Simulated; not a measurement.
# Y2O4Cu2, r2SCAN: a self-consistent calculation at fixed positions

Program: an electronic-structure code (development build), plane waves with its own PAW datasets. The cell is strained, with displaced atoms. It was generated, and needn't be a real material.

## Input

Lengths are in Å, energies in eV and positions fractional. Keys for the starting density, mixing and convergence are left out.

```yaml
crystal:
  lattice:
    - [1.674073, 3.024125, 0.069964]
    - [-1.717115, 3.048976, -0.02132]
    - [0.29415, 0.090499, 11.246678]
  atoms:
    - { symbol: "Y", position: [0.028091, 0.989477, 0.006443] }
    - { symbol: "Y", position: [0.993, 0.01073, 0.504875] }
    - { symbol: O, position: [0.303028, 0.337949, 0.084212] }
    - { symbol: O, position: [0.704937, 0.654323, 0.59032] }
    - { symbol: O, position: [0.330167, 0.343813, 0.401855] }
    - { symbol: O, position: [0.668537, 0.610799, 0.906723] }
    - { symbol: Cu, position: [0.32826, 0.35553, 0.241146] }
    - { symbol: Cu, position: [0.675037, 0.652759, 0.728915] }
kpoints:
  mp_grid: { grid: [6, 6, 2], shift: [0.5, 0.5, 0.0] }
magnetization:
  spin_polarized: false
scf:
  occupations: { method: fermi_dirac }
hamiltonian:
  pseudopotentials: { kind: paw }
  xc: r2scan
basis:
  ecutwfc: 500
```

## Result

- Free energy: -23264.8736 eV per cell, -2908.1092 eV per atom (its zero depends on the PAW datasets)
- Energy extrapolated to zero smearing: -23264.8736 eV per cell
- Valence electrons: 84
- k-points at the start of the run: 36
- Spin: not polarised

Electrons near each atom are the smooth valence density's integral over a sphere (radii in Å: Y 1.40, O 0.95, Cu 1.40). The spheres may overlap, only waves up to 11 Å⁻¹ are summed, and the values aren't ionic charges.

| Atom | Electrons |
|---|---|
| Y 1 | 9.25 |
| Y 2 | 9.14 |
| O 3 | 5.88 |
| O 4 | 6.06 |
| O 5 | 5.78 |
| O 6 | 5.75 |
| Cu 7 | 19.19 |
| Cu 8 | 19.68 |

Long-wave Fourier components of the smooth valence density, as the integral over the cell of the density times exp(-iG·r), in electrons:

| h k l | d, Å | Re | Im |
|---|---|---|---|
| 0 0 1 | 11.233 | -1.16 | -0.19 |
| 0 0 2 | 5.617 | -7.99 | -7.08 |
| 0 0 3 | 3.744 | 4.54 | 0.91 |
| 1 1 0 | 3.036 | -10.9 | -0.67 |
| 0 1 0 | 2.977 | -17.8 | -0.57 |
| 1 1 1 | 2.943 | 35.6 | 0.70 |
| 1 0 0 | 2.939 | -10.2 | -0.49 |
| 1 1 -1 | 2.919 | -32.5 | 1.26 |
| 0 1 -1 | 2.906 | 30.3 | -2.47 |
| 1 0 1 | 2.882 | -33.8 | -3.96 |
| 0 1 1 | 2.851 | -30.3 | -2.51 |
| 0 0 4 | 2.808 | 24.3 | 7.71 |
| 1 0 -1 | 2.807 | 33.6 | -4.62 |
| 1 1 2 | 2.690 | 16.0 | 2.31 |

This state isn't known to be the ground state.
